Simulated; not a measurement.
# Be3F6, a composed functional: a self-consistent calculation at fixed positions

Program: an electronic-structure code (development build), plane waves with its own PAW datasets. The cell is strained, with displaced atoms. It was generated, and needn't be a real material.

## Input

Lengths are in Å, energies in eV and positions fractional. Keys for the starting density, mixing and convergence are left out.

```yaml
crystal:
  lattice:
    - [4.736471, 0.005837, -0.048425]
    - [-2.363181, 4.122264, 0.009837]
    - [-0.053559, -0.018359, 5.210622]
  atoms:
    - { symbol: Be, position: [0.456051, 0.980691, 0.346603] }
    - { symbol: Be, position: [0.082166, 0.490489, 0.663333] }
    - { symbol: Be, position: [0.552972, 0.566919, 0.977755] }
    - { symbol: F, position: [0.450441, 0.309579, 0.20193] }
    - { symbol: F, position: [0.736257, 0.195798, 0.535163] }
    - { symbol: F, position: [0.824532, 0.568935, 0.883103] }
    - { symbol: F, position: [0.273578, 0.441674, 0.81188] }
    - { symbol: F, position: [0.155453, 0.729814, 0.439998] }
    - { symbol: F, position: [0.586114, 0.824048, 0.132603] }
kpoints:
  mp_grid: { grid: [5, 4, 4], shift: [0.0, 0.0, 0.0] }
magnetization:
  spin_polarized: false
scf:
  occupations: { method: fermi_dirac }
  lower_state_search: "off"
hamiltonian:
  pseudopotentials: { kind: paw }
  xc: { exchange: r2scan, correlation: pbe }
basis:
  ecutwfc: 500
```

## Result

- Free energy: -5150.0163 eV per cell, -572.2240 eV per atom (its zero depends on the PAW datasets)
- Energy extrapolated to zero smearing: -5150.0163 eV per cell
- Valence electrons: 48
- k-points at the start of the run: 42
- Spin: not polarised

Electrons near each atom are the smooth valence density's integral over a sphere (radii in Å: Be 1.31, F 0.96). The spheres may overlap, only waves up to 11 Å⁻¹ are summed, and the values aren't ionic charges.

| Atom | Electrons |
|---|---|
| Be 1 | 5.45 |
| Be 2 | 6.17 |
| Be 3 | 8.36 |
| F 4 | 6.85 |
| F 5 | 6.86 |
| F 6 | 6.89 |
| F 7 | 7.00 |
| F 8 | 6.91 |
| F 9 | 6.91 |

Long-wave Fourier components of the smooth valence density, as its integral over the cell times exp(-iG·r), in electrons:

| h k l | d, Å | Re | Im |
|---|---|---|---|
| 0 0 1 | 5.210 | 1.23 | -1.56 |
| 0 1 0 | 4.125 | -10.5 | 0.77 |
| 1 0 0 | 4.111 | -7.32 | 1.56 |
| 1 -1 0 | 4.103 | -4.90 | -0.38 |
| 1 0 -1 | 3.261 | -5.67 | -6.93 |
| 1 -1 -1 | 3.246 | 15.9 | 1.65 |
| 0 1 -1 | 3.245 | -8.80 | 11.6 |
| 0 1 1 | 3.223 | -4.25 | -5.46 |
| 1 -1 1 | 3.201 | 11.1 | 0.51 |
| 1 0 1 | 3.195 | -6.87 | 11.5 |
| 0 0 2 | 2.605 | 0.61 | 2.06 |
| 1 1 0 | 2.381 | -0.68 | 8.90 |
| 1 -2 0 | 2.376 | -3.27 | 7.61 |
| 2 -1 0 | 2.368 | -3.75 | -8.51 |

This state isn't known to be the ground state.
